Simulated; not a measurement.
# Sm4S6, PBE: a self-consistent calculation at fixed positions

Program: an electronic-structure code (development build), plane waves with its own PAW datasets. The cell is a known structure type with other elements put in, at an estimated volume. It was generated, and needn't be a real material. It carries a charge of +2 e.

## Input

Lengths are in Å, energies in eV and positions fractional. Keys for the starting density, mixing and convergence are left out.

```yaml
crystal:
  lattice:
    - [3.29840004, -6.21910093, 0.0]
    - [3.29840004, -2.23486715, -5.80366793]
    - [7.51222036, 0.0, 0.0]
  atoms:
    - { symbol: Sm, position: [0.65024, 0.65024, 0.04928], spin: 5.0 }
    - { symbol: Sm, position: [0.84976, 0.84976, 0.45072], spin: 5.0 }
    - { symbol: Sm, position: [0.34976, 0.34976, 0.95072], spin: 5.0 }
    - { symbol: Sm, position: [0.15024, 0.15024, 0.54928], spin: 5.0 }
    - { symbol: S, position: [0.0522, 0.75, 0.75] }
    - { symbol: S, position: [0.4478, 0.0522, 0.75] }
    - { symbol: S, position: [0.75, 0.4478, 0.75] }
    - { symbol: S, position: [0.9478, 0.25, 0.25] }
    - { symbol: S, position: [0.5522, 0.9478, 0.25] }
    - { symbol: S, position: [0.25, 0.5522, 0.25] }
kpoints:
  mp_grid: { grid: [3, 3, 3], shift: [0.0, 0.0, 0.5] }
magnetization:
  spin_polarized: true
scf:
  occupations: { method: fermi_dirac }
hamiltonian:
  pseudopotentials: { kind: paw }
  xc: pbe
total_charge: 2
basis:
  ecutwfc: 420
```

## Result

- Free energy: -38421.9832 eV per cell, -3842.1983 eV per atom (its zero depends on the PAW datasets)
- Energy extrapolated to zero smearing: -38421.5654 eV per cell
- Valence electrons: 98
- k-points at the start of the run: 6
- Spin: collinear
- Total spin moment of the cell: about 18.1 μB

Electrons near each atom are the smooth valence density's integral over a sphere (radii in Å: Sm 1.40, S 1.32). The spheres may overlap, only waves up to 11 Å⁻¹ are summed, and the values aren't ionic charges. The spin moments are the program's own, from other spheres that don't overlap.

| Atom | Electrons | Spin moment, μB |
|---|---|---|
| Sm 1 | 13.56 | 5.13 |
| Sm 2 | 13.56 | 5.13 |
| Sm 3 | 13.56 | 5.13 |
| Sm 4 | 13.56 | 5.13 |
| S 5 | 5.24 | -0.39 |
| S 6 | 5.24 | -0.39 |
| S 7 | 5.24 | -0.39 |
| S 8 | 5.24 | -0.39 |
| S 9 | 5.24 | -0.39 |
| S 10 | 5.24 | -0.39 |

Long-wave Fourier components of the smooth valence density, as the integral over the cell of the density times exp(-iG·r), in electrons:

| h k l | d, Å | Re | Im |
|---|---|---|---|
| 0 1 1 | 5.127 | -18.7 | 0.00 |
| 1 1 0 | 5.127 | -18.7 | 0.00 |
| 1 0 1 | 5.127 | -18.7 | 0.00 |
| 0 1 -1 | 3.741 | -30.6 | 0.00 |
| 1 1 2 | 3.741 | -30.6 | 0.00 |
| 1 0 -1 | 3.741 | -30.6 | 0.00 |
| 1 2 1 | 3.520 | 29.9 | 0.00 |
| 1 -1 0 | 3.520 | 29.9 | 0.00 |
| 2 1 1 | 3.520 | 29.9 | 0.00 |
| 0 0 2 | 3.159 | 12.4 | 0.00 |
| 1 2 0 | 3.075 | -13.8 | 0.00 |
| 1 2 2 | 3.075 | 13.8 | 0.00 |
| 1 -1 1 | 3.075 | 13.8 | 0.00 |
| 2 1 0 | 3.075 | 13.8 | 0.00 |

This state isn't known to be the ground state. An open f shell has many self-consistent states, and a run often ends in a higher one.
